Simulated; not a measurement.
# Ir6Si2, r2SCAN with spin-orbit coupling: a self-consistent calculation at fixed positions

Program: an electronic-structure code (development build), plane waves with its own PAW datasets. The cell is a known structure type with other elements put in, at an estimated volume. It was generated, and needn't be a real material.

## Input

Lengths are in Å, energies in eV and positions fractional. Keys for the starting density, mixing and convergence are left out.

```yaml
crystal:
  lattice:
    - [4.869764, 0.0, 0.0]
    - [0.0, 4.869764, 0.0]
    - [0.0, 0.0, 4.869764]
  atoms:
    - { symbol: Ir, position: [0.25, 0.0, 0.5], spin: 1, spin_axis: [0.0, 0.0, 1.0] }
    - { symbol: Ir, position: [0.5, 0.75, 0.0], spin: 1, spin_axis: [0.0, 0.0, 1.0] }
    - { symbol: Ir, position: [0.75, 0.0, 0.5], spin: 1, spin_axis: [0.0, 0.0, 1.0] }
    - { symbol: Ir, position: [0.5, 0.25, 0.0], spin: 1, spin_axis: [0.0, 0.0, 1.0] }
    - { symbol: Ir, position: [0.0, 0.5, 0.75], spin: 1, spin_axis: [0.0, 0.0, 1.0] }
    - { symbol: Ir, position: [0.0, 0.5, 0.25], spin: 1, spin_axis: [0.0, 0.0, 1.0] }
    - { symbol: Si, position: [0.0, 0.0, 0.0] }
    - { symbol: Si, position: [0.5, 0.5, 0.5] }
kpoints:
  mp_grid: { grid: [4, 4, 4], shift: [0.5, 0.5, 0.5] }
magnetization:
  noncollinear: true
  spin_orbit: true
scf:
  occupations: { method: cold, width: 0.0155 }
hamiltonian:
  pseudopotentials: { kind: paw_fr }
  xc: r2scan
basis:
  ecutwfc: 500
```

## Result

- Free energy: -72817.2384 eV per cell, -9102.1548 eV per atom (its zero depends on the PAW datasets)
- Energy extrapolated to zero smearing: -72817.2384 eV per cell
- Valence electrons: 110
- k-points at the start of the run: 6
- Spin: spinor wavefunctions
- Total spin moment of the cell: about (0.0, 0.0, 1.2) μB

Electrons near each atom are the smooth valence density's integral over a sphere (radii in Å: Ir 1.40, Si 1.40). The spheres may overlap, only waves up to 11 Å⁻¹ are summed, and the values aren't ionic charges. The spin moments are the program's own, under a smooth weight round each atom that overlaps its neighbours', so an atom can show some of a neighbour's spin and they needn't add up to the total.

| Atom | Electrons | Spin moment (x, y, z), μB |
|---|---|---|
| Ir 1 | 16.21 | 0.00, 0.00, 0.22 |
| Ir 2 | 16.21 | 0.00, 0.00, 0.22 |
| Ir 3 | 16.21 | 0.00, 0.00, 0.22 |
| Ir 4 | 16.21 | 0.00, 0.00, 0.22 |
| Ir 5 | 16.21 | 0.00, 0.00, 0.09 |
| Ir 6 | 16.21 | 0.00, 0.00, 0.09 |
| Si 7 | 3.51 | 0.00, 0.00, 0.00 |
| Si 8 | 3.51 | 0.00, 0.00, 0.00 |

Long-wave Fourier components of the smooth valence density, as the integral over the cell of the density times exp(-iG·r), in electrons:

| h k l | d, Å | Re | Im |
|---|---|---|---|
| 0 1 1 | 3.443 | -19.6 | 0.00 |
| 0 1 -1 | 3.443 | -19.6 | 0.00 |
| 1 0 1 | 3.443 | -19.6 | 0.00 |
| 1 0 -1 | 3.443 | -19.6 | 0.00 |
| 1 1 0 | 3.443 | -19.6 | 0.00 |
| 1 -1 0 | 3.443 | -19.6 | 0.00 |
| 0 0 2 | 2.435 | 16.4 | 0.00 |
| 0 2 0 | 2.435 | 16.4 | 0.00 |
| 2 0 0 | 2.435 | 16.4 | 0.00 |
| 0 1 2 | 2.178 | 26.4 | 0.00 |
| 0 1 -2 | 2.178 | 26.4 | 0.00 |
| 0 2 1 | 2.178 | -26.4 | 0.00 |
| 0 2 -1 | 2.178 | -26.4 | 0.00 |
| 1 0 2 | 2.178 | -26.4 | 0.00 |

This state isn't known to be the ground state.
